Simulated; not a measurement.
# Te6Ga6, PBE: a self-consistent calculation at fixed positions

Program: an electronic-structure code (development build), plane waves with its own PAW datasets. The cell is strained, with displaced atoms. It was generated, and needn't be a real material.

## Input

Lengths are in Å, energies in eV and positions fractional. Keys for the starting density, mixing and convergence are left out.

```yaml
crystal:
  lattice:
    - [-0.00522, 4.055723, 0.018111]
    - [8.638768, -2.039003, -0.032235]
    - [-2.561241, -0.041649, -10.058817]
  atoms:
    - { symbol: Te, position: [0.434721, 0.90256, 0.169855] }
    - { symbol: Te, position: [0.492904, 0.079155, 0.831849] }
    - { symbol: Te, position: [0.178829, 0.330244, 0.531759] }
    - { symbol: Te, position: [0.901723, 0.682268, 0.457785] }
    - { symbol: Ga, position: [0.703105, 0.513719, 0.208013] }
    - { symbol: Ga, position: [0.262016, 0.490857, 0.805763] }
    - { symbol: Ga, position: [0.44394, 0.892144, 0.462724] }
    - { symbol: Ga, position: [0.589771, 0.162644, 0.562539] }
    - { symbol: Te, position: [0.090347, 0.300628, 0.19678] }
    - { symbol: Te, position: [0.876398, 0.679815, 0.846129] }
    - { symbol: Ga, position: [0.834382, 0.709514, 0.069648] }
    - { symbol: Ga, position: [0.162123, 0.270206, 0.955606] }
kpoints:
  mp_grid: { grid: [5, 2, 2], shift: [0.0, 0.5, 0.0] }
magnetization:
  spin_polarized: false
scf:
  occupations: { method: fermi_dirac }
  lower_state_search: "off"
hamiltonian:
  pseudopotentials: { kind: paw }
  xc: pbe
basis:
  ecutwfc: 420
```

## Result

- Free energy: -64579.5936 eV per cell, -5381.6328 eV per atom (its zero depends on the PAW datasets)
- Energy extrapolated to zero smearing: -64579.5884 eV per cell
- Valence electrons: 174
- k-points at the start of the run: 10
- Spin: not polarised

Electrons near each atom are the smooth valence density's integral over a sphere (radii in Å: Te 1.40, Ga 1.40). The spheres may overlap, only waves up to 11 Å⁻¹ are summed, and the values aren't ionic charges.

| Atom | Electrons |
|---|---|
| Te 1 | 14.11 |
| Te 2 | 14.10 |
| Te 3 | 14.18 |
| Te 4 | 14.16 |
| Ga 5 | 12.00 |
| Ga 6 | 12.00 |
| Ga 7 | 11.98 |
| Ga 8 | 12.10 |
| Te 9 | 14.18 |
| Te 10 | 14.36 |
| Ga 11 | 12.33 |
| Ga 12 | 12.04 |

Long-wave Fourier components of the smooth valence density, as the integral over the cell of the density times exp(-iG·r), in electrons:

| h k l | d, Å | Re | Im |
|---|---|---|---|
| 0 0 1 | 10.065 | 6.12 | -3.17 |
| 0 1 0 | 8.375 | -12.1 | -1.39 |
| 0 1 -1 | 7.385 | -18.0 | 2.95 |
| 0 1 1 | 5.781 | 3.90 | 5.57 |
| 0 0 2 | 5.033 | 10.9 | 1.80 |
| 0 1 -2 | 4.871 | 22.0 | 3.57 |
| 0 2 -1 | 4.252 | -26.7 | -11.3 |
| 0 2 0 | 4.187 | -21.7 | -1.99 |
| 1 -1 0 | 3.946 | -4.10 | -6.70 |
| 1 0 0 | 3.938 | -1.33 | -5.22 |
| 0 1 2 | 3.913 | -0.47 | -1.32 |
| 1 0 -1 | 3.752 | -0.62 | 4.94 |
| 1 -1 1 | 3.736 | 18.1 | -2.93 |
| 0 2 -2 | 3.693 | -57.3 | -6.21 |

This state isn't known to be the ground state.
